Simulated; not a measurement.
# Er4In2Ge4, r2SCAN +U: a self-consistent calculation at fixed positions

Program: an electronic-structure code (development build), plane waves with its own PAW datasets. The cell is a known structure type with other elements put in, at an estimated volume. It was generated, and needn't be a real material.

## Input

Lengths are in Å, energies in eV and positions fractional. Keys for the starting density, mixing and convergence are left out.

```yaml
crystal:
  lattice:
    - [7.3045127, 0.0, 0.0]
    - [0.0, 7.3045127, 0.0]
    - [0.0, 0.0, 4.18781797]
  atoms:
    - { symbol: Er, position: [0.17773, 0.67773, 0.5], spin: 3.0 }
    - { symbol: Er, position: [0.32227, 0.17773, 0.5], spin: 3.0 }
    - { symbol: Er, position: [0.82227, 0.32227, 0.5], spin: 3.0 }
    - { symbol: Er, position: [0.67773, 0.82227, 0.5], spin: 3.0 }
    - { symbol: In, position: [0.0, 0.0, 0.0], spin: 0.0 }
    - { symbol: In, position: [0.5, 0.5, 0.0], spin: 0.0 }
    - { symbol: Ge, position: [0.37749, 0.87749, 0.0], spin: 0.0 }
    - { symbol: Ge, position: [0.12251, 0.37749, 0.0], spin: 0.0 }
    - { symbol: Ge, position: [0.62251, 0.12251, 0.0], spin: 0.0 }
    - { symbol: Ge, position: [0.87749, 0.62251, 0.0], spin: 0.0 }
kpoints:
  mp_grid: { grid: [3, 3, 4], shift: [0.0, 0.0, 0.5] }
magnetization:
  spin_polarized: true
scf:
  occupations: { method: cold, width: 0.01 }
hamiltonian:
  pseudopotentials: { kind: paw }
  xc: r2scan
  hubbard:
    projectors: all-electron-ortho-atomic
    sites: [{ species: Er, l: f, u_eff: 4.68 }]
basis:
  ecutwfc: 500
```

## Result

- Free energy: -76840.6552 eV per cell, -7684.0655 eV per atom (its zero depends on the PAW datasets)
- Energy extrapolated to zero smearing: -76840.6553 eV per cell
- Valence electrons: 170
- k-points at the start of the run: 18 (the crystal's symmetry wasn't imposed)
- Spin: collinear
- Total spin moment of the cell: about 12.8 μB

Electrons near each atom are the smooth valence density's integral over a sphere (radii in Å: Er 1.40, In 1.40, Ge 1.40). The spheres may overlap, only waves up to 11 Å⁻¹ are summed, and the values aren't ionic charges. The spin moments are the program's own, from other spheres that don't overlap.

| Atom | Electrons | Spin moment, μB |
|---|---|---|
| Er 1 | 19.81 | 3.10 |
| Er 2 | 19.81 | 3.10 |
| Er 3 | 19.81 | 3.10 |
| Er 4 | 19.81 | 3.10 |
| In 5 | 11.46 | -0.01 |
| In 6 | 11.46 | -0.01 |
| Ge 7 | 13.18 | -0.01 |
| Ge 8 | 13.18 | -0.01 |
| Ge 9 | 13.18 | -0.01 |
| Ge 10 | 13.18 | -0.01 |

Long-wave Fourier components of the smooth valence density, as its integral over the cell times exp(-iG·r), in electrons:

| h k l | d, Å | Re | Im |
|---|---|---|---|
| 1 1 0 | 5.165 | -18.2 | 0.00 |
| 1 -1 0 | 5.165 | -18.2 | 0.00 |
| 0 0 1 | 4.188 | -3.96 | 0.00 |
| 0 2 0 | 3.652 | -20.6 | 0.00 |
| 2 0 0 | 3.652 | -20.6 | 0.00 |
| 1 2 0 | 3.267 | -14.3 | 0.00 |
| 1 -2 0 | 3.267 | 14.3 | 0.00 |
| 2 1 0 | 3.267 | 14.3 | 0.00 |
| 2 -1 0 | 3.267 | -14.3 | 0.00 |
| 1 1 1 | 3.253 | 6.85 | 0.00 |
| 1 1 -1 | 3.253 | 6.85 | 0.00 |
| 1 -1 1 | 3.253 | 6.85 | 0.00 |
| 1 -1 -1 | 3.253 | 6.85 | 0.00 |
| 0 2 1 | 2.752 | 48.1 | 0.00 |

This state isn't known to be the ground state. An open f shell has many self-consistent states, and a run often ends in a higher one.
